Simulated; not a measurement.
# Sn2Rb4Au7, PBE: a self-consistent calculation at fixed positions

Program: an electronic-structure code (development build), plane waves with its own PAW datasets. The cell is a slab in vacuum. It was generated, and needn't be a real material.

## Input

Lengths are in Å, energies in eV and positions fractional. Keys for the starting density, mixing and convergence are left out.

```yaml
crystal:
  lattice:
    - [6.977373, 0.0, 0.0]
    - [-0.103274, 12.650137, 0.0]
    - [0.0, 0.0, 21.23660482]
  atoms:
    - { symbol: Sn, position: [0.462454, 0.067503, 0.5997477] }
    - { symbol: Sn, position: [0.941966, 0.586753, 0.46615517] }
    - { symbol: Rb, position: [0.455651, 0.338678, 0.46368334] }
    - { symbol: Rb, position: [0.928007, 0.303303, 0.57333202] }
    - { symbol: Au, position: [0.9382, 0.971321, 0.41929462] }
    - { symbol: Au, position: [0.235902, 0.598722, 0.53761945] }
    - { symbol: Au, position: [0.945894, 0.73233, 0.4002523] }
    - { symbol: Au, position: [0.672922, 0.556158, 0.54033662] }
    - { symbol: Au, position: [0.131264, 0.048082, 0.51164124] }
    - { symbol: Au, position: [0.76451, 0.060602, 0.51774137] }
    - { symbol: Au, position: [0.915924, 0.187748, 0.42115237] }
    - { symbol: Rb, position: [0.940377, 0.79533, 0.5794824] }
    - { symbol: Rb, position: [0.480572, 0.837382, 0.46697689] }
kpoints:
  mp_grid: { grid: [3, 2, 1], shift: [0.5, 0.5, 0.0] }
magnetization:
  spin_polarized: false
scf:
  occupations: { method: methfessel_paxton, width: 0.0283 }
  lower_state_search: "off"
hamiltonian:
  pseudopotentials: { kind: paw }
  xc: pbe
efield:
  axis: 3
  dipole_correction: true
basis:
  ecutwfc: 420
```

## Result

- Free energy: -117160.9041 eV per cell, -9012.3772 eV per atom (its zero depends on the PAW datasets)
- Energy extrapolated to zero smearing: -117160.9035 eV per cell
- Valence electrons: 197
- k-points at the start of the run: 3
- Spin: not polarised

Electrons near each atom are the smooth valence density's integral over a sphere (radii in Å: Sn 1.40, Rb 1.40, Au 1.40). The spheres may overlap, only waves up to 11 Å⁻¹ are summed, and the values aren't ionic charges.

| Atom | Electrons |
|---|---|
| Sn 1 | 12.08 |
| Sn 2 | 12.60 |
| Rb 3 | 7.43 |
| Rb 4 | 7.44 |
| Au 5 | 17.83 |
| Au 6 | 17.79 |
| Au 7 | 17.90 |
| Au 8 | 17.83 |
| Au 9 | 17.86 |
| Au 10 | 17.89 |
| Au 11 | 17.74 |
| Rb 12 | 7.45 |
| Rb 13 | 7.44 |

Long-wave Fourier components of the smooth valence density, as its integral over the cell times exp(-iG·r), in electrons:

| h k l | d, Å | Re | Im |
|---|---|---|---|
| 0 0 1 | 21.237 | -180 | -7.11 |
| 0 1 0 | 12.650 | 26.1 | 10.9 |
| 0 1 1 | 10.868 | -16.3 | -15.3 |
| 0 1 -1 | 10.868 | -27.3 | -3.34 |
| 0 0 2 | 10.618 | 134 | 10.5 |
| 0 1 2 | 8.133 | 3.70 | 16.8 |
| 0 1 -2 | 8.133 | 18.3 | -6.31 |
| 0 0 3 | 7.079 | -76.4 | -8.09 |
| 1 0 0 | 6.977 | 52.8 | 28.2 |
| 1 0 1 | 6.629 | -37.2 | -50.0 |
| 1 0 -1 | 6.629 | -55.6 | 0.46 |
| 0 2 0 | 6.325 | 27.7 | -57.1 |
| 0 1 3 | 6.177 | 5.35 | -16.6 |
| 0 1 -3 | 6.177 | -2.73 | 15.3 |

This state isn't known to be the ground state.
